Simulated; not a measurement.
# LiN6B3Eu4, r2SCAN: a self-consistent calculation at fixed positions

Program: an electronic-structure code (development build), plane waves with its own PAW datasets. The cell matches entry 8103448 of the Crystallography Open Database, at 1.048 times its volume per atom.

## Input

Lengths are in Å, energies in eV and positions fractional. Keys for the starting density, mixing and convergence are left out.

```yaml
crystal:
  lattice:
    - [-3.771021, 3.771021, 3.771021]
    - [3.771021, -3.771021, 3.771021]
    - [3.771021, 3.771021, -3.771021]
  atoms:
    - { symbol: Li, position: [0.0, 0.0, 0.0] }
    - { symbol: "N", position: [0.0, 0.316, 0.316] }
    - { symbol: "N", position: [0.316, 0.0, 0.316] }
    - { symbol: "N", position: [0.0, 0.684, 0.684] }
    - { symbol: "N", position: [0.684, 0.0, 0.684] }
    - { symbol: "N", position: [0.316, 0.316, 0.0] }
    - { symbol: "N", position: [0.684, 0.684, 0.0] }
    - { symbol: B, position: [0.0, 0.5, 0.5] }
    - { symbol: B, position: [0.5, 0.0, 0.5] }
    - { symbol: B, position: [0.5, 0.5, 0.0] }
    - { symbol: Eu, position: [0.5, 0.5, 0.5] }
    - { symbol: Eu, position: [0.5, 0.0, 0.0] }
    - { symbol: Eu, position: [0.0, 0.0, 0.5] }
    - { symbol: Eu, position: [0.0, 0.5, 0.0] }
kpoints:
  mp_grid: { grid: [4, 4, 4], shift: [0.0, 0.0, 0.0] }
magnetization:
  spin_polarized: false
scf:
  occupations: { method: methfessel_paxton, width: 0.1652 }
hamiltonian:
  pseudopotentials: { kind: paw }
  xc: r2scan
basis:
  ecutwfc: 500
```

## Result

- Free energy: -38091.0071 eV per cell, -2720.7862 eV per atom (its zero depends on the PAW datasets)
- Energy extrapolated to zero smearing: -38090.9914 eV per cell
- Valence electrons: 110
- k-points at the start of the run: 36 (the crystal's symmetry wasn't imposed)
- Spin: not polarised

Electrons near each atom are the smooth valence density's integral over a sphere (radii in Å: Li 1.40, N 1.02, B 1.15, Eu 1.40). The spheres may overlap, only waves up to 11 Å⁻¹ are summed, and the values aren't ionic charges.

| Atom | Electrons |
|---|---|
| Li 1 | 2.72 |
| N 2 | 5.03 |
| N 3 | 5.03 |
| N 4 | 5.03 |
| N 5 | 5.03 |
| N 6 | 5.02 |
| N 7 | 5.02 |
| B 8 | 4.08 |
| B 9 | 4.08 |
| B 10 | 4.07 |
| Eu 11 | 14.72 |
| Eu 12 | 14.72 |
| Eu 13 | 14.72 |
| Eu 14 | 14.72 |

Long-wave Fourier components of the smooth valence density, as its integral over the cell times exp(-iG·r), in electrons:

| h k l | d, Å | Re | Im |
|---|---|---|---|
| 0 0 1 | 5.333 | 2.01 | 0.00 |
| 0 1 0 | 5.333 | 2.00 | 0.00 |
| 0 1 -1 | 5.333 | 2.00 | 0.00 |
| 1 0 0 | 5.333 | 2.01 | 0.00 |
| 1 0 -1 | 5.333 | 2.01 | 0.00 |
| 1 -1 0 | 5.333 | 2.02 | 0.00 |
| 1 1 -1 | 3.771 | -28.1 | 0.00 |
| 1 -1 1 | 3.771 | -28.1 | 0.00 |
| 1 -1 -1 | 3.771 | -28.1 | 0.00 |
| 0 1 1 | 3.079 | -10.1 | 0.00 |
| 0 1 -2 | 3.079 | -10.1 | 0.00 |
| 0 2 -1 | 3.079 | -10.2 | 0.00 |
| 1 0 1 | 3.079 | -10.1 | 0.00 |
| 1 0 -2 | 3.079 | -10.1 | 0.00 |

This state isn't known to be the ground state.
